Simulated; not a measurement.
# TeGeLi2, PBE: a self-consistent calculation at fixed positions

Program: an electronic-structure code (development build), plane waves with its own PAW datasets. The cell is a known structure type with other elements put in, then strained and with its atoms displaced. It was generated, and needn't be a real material.

## Input

Lengths are in Å, energies in eV and positions fractional. Keys for the starting density, mixing and convergence are left out.

```yaml
crystal:
  lattice:
    - [-0.017809, 3.383841, 3.556003]
    - [3.455639, 0.000333, 3.537861]
    - [3.459776, 3.369837, -0.003805]
  atoms:
    - { symbol: Te, position: [0.759734, 0.743618, 0.755843] }
    - { symbol: Ge, position: [0.494406, 0.548204, 0.471743] }
    - { symbol: Li, position: [0.991775, 0.992737, 0.029085] }
    - { symbol: Li, position: [0.292899, 0.226821, 0.243693] }
kpoints:
  mp_grid: { grid: [5, 5, 5], shift: [0.0, 0.0, 0.0] }
magnetization:
  spin_polarized: false
scf:
  occupations: { method: fermi_dirac }
  lower_state_search: "off"
hamiltonian:
  pseudopotentials: { kind: paw }
  xc: pbe
basis:
  ecutwfc: 420
```

## Result

- Free energy: -11684.9379 eV per cell, -2921.2345 eV per atom (its zero depends on the PAW datasets)
- Energy extrapolated to zero smearing: -11684.9109 eV per cell
- Valence electrons: 36
- k-points at the start of the run: 63
- Spin: not polarised

Electrons near each atom are the smooth valence density's integral over a sphere (radii in Å: Te 1.40, Ge 1.40, Li 1.40). The spheres may overlap, only waves up to 11 Å⁻¹ are summed, and the values aren't ionic charges.

| Atom | Electrons |
|---|---|
| Te 1 | 14.05 |
| Ge 2 | 12.73 |
| Li 3 | 2.54 |
| Li 4 | 2.54 |

Long-wave Fourier components of the smooth valence density, as its integral over the cell times exp(-iG·r), in electrons:

| h k l | d, Å | Re | Im |
|---|---|---|---|
| 1 0 0 | 4.016 | -8.88 | 9.22 |
| 0 0 1 | 3.995 | -8.37 | 7.05 |
| 1 1 1 | 3.989 | -9.46 | -8.59 |
| 0 1 0 | 3.989 | -8.61 | 12.8 |
| 1 1 0 | 3.549 | -0.52 | -2.15 |
| 0 1 1 | 3.466 | -0.16 | -1.99 |
| 1 0 1 | 3.377 | -0.19 | 3.40 |
| 1 0 -1 | 2.487 | 19.5 | -1.52 |
| 1 2 1 | 2.472 | 18.8 | -3.33 |
| 2 1 1 | 2.451 | 19.2 | -2.00 |
| 0 1 -1 | 2.441 | 18.2 | -2.74 |
| 1 -1 0 | 2.424 | 18.5 | 1.35 |
| 1 1 2 | 2.414 | 19.0 | -0.49 |
| 2 1 0 | 2.132 | -5.90 | -3.04 |

This state isn't known to be the ground state.
